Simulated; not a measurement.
# F16Cs4As4, LDA: a self-consistent calculation at fixed positions

Program: an electronic-structure code (development build), plane waves with its own PAW datasets. The cell is strained, with displaced atoms. It was generated, and needn't be a real material.

## Input

Lengths are in Å, energies in eV and positions fractional. Keys for the starting density, mixing and convergence are left out.

```yaml
crystal:
  lattice:
    - [6.425663, -0.074297, 0.035915]
    - [-0.109753, 9.748323, 0.029003]
    - [-3.045197, 0.059154, 7.894664]
  atoms:
    - { symbol: F, position: [0.547695, 0.483463, 0.701607] }
    - { symbol: F, position: [0.565769, 0.990133, 0.698807] }
    - { symbol: F, position: [0.432572, 0.227579, 0.283045] }
    - { symbol: F, position: [0.464594, 0.748616, 0.28297] }
    - { symbol: Cs, position: [0.101405, 0.415101, 0.774148] }
    - { symbol: Cs, position: [0.083592, 0.893829, 0.787757] }
    - { symbol: Cs, position: [0.906519, 0.163056, 0.218318] }
    - { symbol: Cs, position: [0.880127, 0.637326, 0.218716] }
    - { symbol: F, position: [0.500754, 0.194151, 0.871429] }
    - { symbol: F, position: [0.504262, 0.676446, 0.87324] }
    - { symbol: F, position: [0.491039, 0.435533, 0.122577] }
    - { symbol: F, position: [0.485664, 0.925264, 0.116689] }
    - { symbol: As, position: [0.56017, 0.158357, 0.691357] }
    - { symbol: As, position: [0.541835, 0.653465, 0.694448] }
    - { symbol: As, position: [0.46324, 0.379957, 0.319922] }
    - { symbol: As, position: [0.454234, 0.888598, 0.294027] }
    - { symbol: F, position: [0.823386, 0.16231, 0.838528] }
    - { symbol: F, position: [0.850307, 0.658613, 0.83464] }
    - { symbol: F, position: [0.148947, 0.415501, 0.17113] }
    - { symbol: F, position: [0.163552, 0.90267, 0.171668] }
    - { symbol: F, position: [0.237898, 0.137917, 0.59004] }
    - { symbol: F, position: [0.228706, 0.642942, 0.58247] }
    - { symbol: F, position: [0.762718, 0.38693, 0.424994] }
    - { symbol: F, position: [0.783032, 0.900383, 0.423771] }
kpoints:
  mp_grid: { grid: [3, 2, 3], shift: [0.0, 0.5, 0.5] }
magnetization:
  spin_polarized: false
scf:
  occupations: { method: fermi_dirac, width: 0.0115 }
  lower_state_search: "off"
hamiltonian:
  pseudopotentials: { kind: paw }
  xc: lda
basis:
  ecutwfc: 420
```

## Result

- Free energy: -53820.3354 eV per cell, -2242.5140 eV per atom (its zero depends on the PAW datasets)
- Energy extrapolated to zero smearing: -53820.3354 eV per cell
- Valence electrons: 208
- k-points at the start of the run: 9
- Spin: not polarised

Electrons near each atom are the smooth valence density's integral over a sphere (radii in Å: F 0.96, Cs 1.40, As 1.40). The spheres may overlap, only waves up to 11 Å⁻¹ are summed, and the values aren't ionic charges.

| Atom | Electrons |
|---|---|
| F 1 | 6.80 |
| F 2 | 6.82 |
| F 3 | 6.97 |
| F 4 | 7.35 |
| Cs 5 | 6.67 |
| Cs 6 | 6.67 |
| Cs 7 | 6.67 |
| Cs 8 | 6.67 |
| F 9 | 6.75 |
| F 10 | 6.83 |
| F 11 | 6.71 |
| F 12 | 6.86 |
| As 13 | 16.28 |
| As 14 | 16.16 |
| As 15 | 16.39 |
| As 16 | 18.36 |
| F 17 | 6.80 |
| F 18 | 6.70 |
| F 19 | 6.68 |
| F 20 | 6.75 |
| F 21 | 6.68 |
| F 22 | 6.69 |
| F 23 | 6.72 |
| F 24 | 6.67 |

Long-wave Fourier components of the smooth valence density, as its integral over the cell times exp(-iG·r), in electrons:

| h k l | d, Å | Re | Im |
|---|---|---|---|
| 0 1 0 | 9.746 | -1.27 | -0.77 |
| 0 0 1 | 7.912 | -11.6 | 0.68 |
| 0 1 1 | 6.161 | 0.10 | 0.53 |
| 0 1 -1 | 6.124 | 0.03 | 4.51 |
| 1 0 0 | 6.007 | -62.4 | 2.24 |
| 1 0 -1 | 5.896 | 28.2 | -1.36 |
| 1 -1 0 | 5.158 | -2.18 | -1.43 |
| 1 -1 -1 | 5.098 | -0.84 | 0.12 |
| 1 1 0 | 5.071 | 1.21 | 1.71 |
| 1 1 -1 | 4.993 | 5.45 | -6.68 |
| 0 2 0 | 4.873 | -5.80 | 2.41 |
| 0 2 1 | 4.161 | 64.4 | -5.50 |
| 0 2 -1 | 4.138 | -64.1 | 3.79 |
| 1 0 1 | 4.131 | -4.92 | -1.16 |

This state isn't known to be the ground state.
